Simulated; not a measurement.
# Ag2ErGa, PBE: a self-consistent calculation at fixed positions

Program: an electronic-structure code (development build), plane waves with its own PAW datasets. The cell is a known structure type with other elements put in, then strained and with its atoms displaced. It was generated, and needn't be a real material.

## Input

Lengths are in Å, energies in eV and positions fractional. Keys for the starting density, mixing and convergence are left out.

```yaml
crystal:
  lattice:
    - [0.074484, 3.354908, 3.295038]
    - [3.431347, -0.013329, 3.382851]
    - [3.414928, 3.426302, 0.00309]
  atoms:
    - { symbol: Ag, position: [0.190693, 0.291768, 0.250861] }
    - { symbol: Ag, position: [0.687581, 0.751894, 0.813818] }
    - { symbol: Er, position: [0.002608, 0.004132, 0.013976] }
    - { symbol: Ga, position: [0.449202, 0.492994, 0.507089] }
kpoints:
  mp_grid: { grid: [5, 5, 5], shift: [0.0, 0.0, 0.5] }
magnetization:
  spin_polarized: false
scf:
  occupations: { method: fermi_dirac }
  lower_state_search: "off"
hamiltonian:
  pseudopotentials: { kind: paw }
  xc: pbe
basis:
  ecutwfc: 420
```

## Result

- Free energy: -31050.8795 eV per cell, -7762.7199 eV per atom (its zero depends on the PAW datasets)
- Energy extrapolated to zero smearing: -31050.5844 eV per cell
- Valence electrons: 73
- k-points at the start of the run: 63
- Spin: not polarised

Electrons near each atom are the smooth valence density's integral over a sphere (radii in Å: Ag 1.40, Er 1.40, Ga 1.40). The spheres may overlap, only waves up to 11 Å⁻¹ are summed, and the values aren't ionic charges.

| Atom | Electrons |
|---|---|
| Ag 1 | 18.16 |
| Ag 2 | 18.19 |
| Er 3 | 20.16 |
| Ga 4 | 11.97 |

Long-wave Fourier components of the smooth valence density, as its integral over the cell times exp(-iG·r), in electrons:

| h k l | d, Å | Re | Im |
|---|---|---|---|
| 0 1 0 | 3.941 | 2.87 | -0.39 |
| 1 1 1 | 3.919 | 5.03 | -5.50 |
| 0 0 1 | 3.914 | 12.2 | -2.19 |
| 1 0 0 | 3.805 | 6.64 | -3.60 |
| 1 0 1 | 3.396 | -1.60 | -3.83 |
| 0 1 1 | 3.385 | -0.50 | 7.34 |
| 1 1 0 | 3.336 | -1.61 | -3.79 |
| 1 1 2 | 2.419 | 39.6 | -3.78 |
| 0 1 -1 | 2.411 | 39.9 | 2.77 |
| 1 2 1 | 2.409 | 40.2 | -1.09 |
| 1 -1 0 | 2.376 | 37.4 | 12.4 |
| 2 1 1 | 2.350 | 36.6 | 11.2 |
| 1 0 -1 | 2.344 | 35.7 | 14.6 |
| 1 0 2 | 2.063 | -2.94 | -3.52 |

This state isn't known to be the ground state.
